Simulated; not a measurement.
# Si4Th2Os4, r2SCAN: a self-consistent calculation at fixed positions

Program: an electronic-structure code (development build), plane waves with its own PAW datasets. The cell is disordered. It was generated, and needn't be a real material.

## Input

Lengths are in Å, energies in eV and positions fractional. Keys for the starting density, mixing and convergence are left out.

```yaml
crystal:
  lattice:
    - [6.909736, 0.048505, 0.372945]
    - [-0.835917, 5.385508, 0.356834]
    - [0.501777, -0.70279, 5.171666]
  atoms:
    - { symbol: Si, position: [0.215221, 0.196766, 0.265698] }
    - { symbol: Si, position: [0.392238, 0.854355, 0.721778] }
    - { symbol: Si, position: [0.915819, 0.260981, 0.11889] }
    - { symbol: Si, position: [0.300666, 0.228546, 0.668895] }
    - { symbol: Th, position: [0.007904, 0.772324, 0.05757] }
    - { symbol: Th, position: [0.516098, 0.595735, 0.179217] }
    - { symbol: Os, position: [0.944658, 0.109342, 0.633335] }
    - { symbol: Os, position: [0.121425, 0.564887, 0.520997] }
    - { symbol: Os, position: [0.618072, 0.117098, 0.414417] }
    - { symbol: Os, position: [0.741036, 0.655597, 0.640779] }
kpoints:
  mp_grid: { grid: [3, 4, 4], shift: [0.0, 0.0, 0.0] }
magnetization:
  spin_polarized: false
scf:
  occupations: { method: tetrahedron }
  lower_state_search: "off"
hamiltonian:
  pseudopotentials: { kind: paw }
  xc: r2scan
basis:
  ecutwfc: 500
```

## Result

- Free energy: -74632.7006 eV per cell, -7463.2701 eV per atom (its zero depends on the PAW datasets)
- Valence electrons: 104
- k-points at the start of the run: 26
- Spin: not polarised

Electrons near each atom are the smooth valence density's integral over a sphere (radii in Å: Si 1.40, Th 1.40, Os 1.40). The spheres may overlap, only waves up to 11 Å⁻¹ are summed, and the values aren't ionic charges.

| Atom | Electrons |
|---|---|
| Si 1 | 3.91 |
| Si 2 | 3.63 |
| Si 3 | 3.63 |
| Si 4 | 3.75 |
| Th 5 | 8.76 |
| Th 6 | 8.64 |
| Os 7 | 14.90 |
| Os 8 | 15.05 |
| Os 9 | 14.89 |
| Os 10 | 14.76 |

Long-wave Fourier components of the smooth valence density, as its integral over the cell times exp(-iG·r), in electrons:

| h k l | d, Å | Re | Im |
|---|---|---|---|
| 1 0 0 | 6.784 | 12.3 | 12.9 |
| 0 1 0 | 5.395 | -2.29 | 5.90 |
| 0 0 1 | 5.176 | -30.6 | 5.36 |
| 1 -1 0 | 4.524 | 0.53 | 6.22 |
| 1 0 1 | 4.419 | -7.56 | 6.53 |
| 1 1 0 | 3.975 | -0.77 | 9.02 |
| 1 0 -1 | 3.866 | 1.85 | -19.0 |
| 0 1 -1 | 3.858 | 3.93 | 6.30 |
| 1 -1 1 | 3.680 | 9.39 | 0.63 |
| 0 1 1 | 3.623 | -4.45 | 7.15 |
| 2 0 0 | 3.392 | 7.05 | -13.6 |
| 1 1 1 | 3.207 | 16.0 | -12.1 |
| 1 -1 -1 | 3.186 | 11.3 | -17.4 |
| 1 1 -1 | 3.101 | -2.83 | -6.35 |

This state isn't known to be the ground state.
